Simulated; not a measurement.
# Co4B4, PBE: a self-consistent calculation at fixed positions

Program: an electronic-structure code (development build), plane waves with its own PAW datasets. The cell is strained, with displaced atoms. It was generated, and needn't be a real material.

## Input

Lengths are in Å, energies in eV and positions fractional. Keys for the starting density, mixing and convergence are left out.

```yaml
crystal:
  lattice:
    - [3.831677, 0.041773, -0.07284]
    - [0.055475, 5.048484, 0.014173]
    - [-0.061014, 0.008939, 3.187602]
  atoms:
    - { symbol: Co, position: [0.082846, 0.145853, 0.25748] }
    - { symbol: Co, position: [0.877945, 0.824687, 0.745791] }
    - { symbol: Co, position: [0.650145, 0.320733, 0.745808] }
    - { symbol: Co, position: [0.378004, 0.643955, 0.204371] }
    - { symbol: B, position: [0.635932, 0.037095, 0.243555] }
    - { symbol: B, position: [0.341601, 0.972184, 0.735065] }
    - { symbol: B, position: [0.128508, 0.48527, 0.74987] }
    - { symbol: B, position: [0.867374, 0.54978, 0.317462] }
kpoints:
  mp_grid: { grid: [5, 4, 6], shift: [0.5, 0.5, 0.5] }
magnetization:
  spin_polarized: false
scf:
  occupations: { method: fermi_dirac, width: 0.0318 }
  lower_state_search: "off"
hamiltonian:
  pseudopotentials: { kind: paw }
  xc: pbe
basis:
  ecutwfc: 420
```

## Result

- Free energy: -21129.7574 eV per cell, -2641.2197 eV per atom (its zero depends on the PAW datasets)
- Energy extrapolated to zero smearing: -21129.7566 eV per cell
- Valence electrons: 80
- k-points at the start of the run: 60
- Spin: not polarised

Electrons near each atom are the smooth valence density's integral over a sphere (radii in Å: Co 1.39, B 1.15). The spheres may overlap, only waves up to 11 Å⁻¹ are summed, and the values aren't ionic charges.

| Atom | Electrons |
|---|---|
| Co 1 | 17.82 |
| Co 2 | 18.00 |
| Co 3 | 17.71 |
| Co 4 | 17.76 |
| B 5 | 3.40 |
| B 6 | 3.26 |
| B 7 | 3.50 |
| B 8 | 3.50 |

Long-wave Fourier components of the smooth valence density, as the integral over the cell of the density times exp(-iG·r), in electrons:

| h k l | d, Å | Re | Im |
|---|---|---|---|
| 0 1 0 | 5.048 | 0.20 | 0.08 |
| 1 0 0 | 3.829 | 4.29 | 4.28 |
| 0 0 1 | 3.186 | 1.65 | 0.67 |
| 1 1 0 | 3.083 | 19.8 | 0.32 |
| 1 -1 0 | 3.019 | 12.9 | 1.81 |
| 0 1 1 | 2.702 | -2.44 | 2.85 |
| 0 1 -1 | 2.687 | -1.65 | 3.00 |
| 0 2 0 | 2.524 | -15.9 | -4.65 |
| 1 0 -1 | 2.496 | 24.1 | -2.39 |
| 1 0 1 | 2.404 | -29.7 | -2.85 |
| 1 1 -1 | 2.246 | 26.3 | 4.14 |
| 1 -1 -1 | 2.229 | -27.2 | 7.39 |
| 1 1 1 | 2.186 | -19.8 | -3.99 |
| 1 -1 1 | 2.155 | 25.0 | -0.39 |

This state isn't known to be the ground state. Spin polarisation was switched off, and a magnetic state may lie much lower.
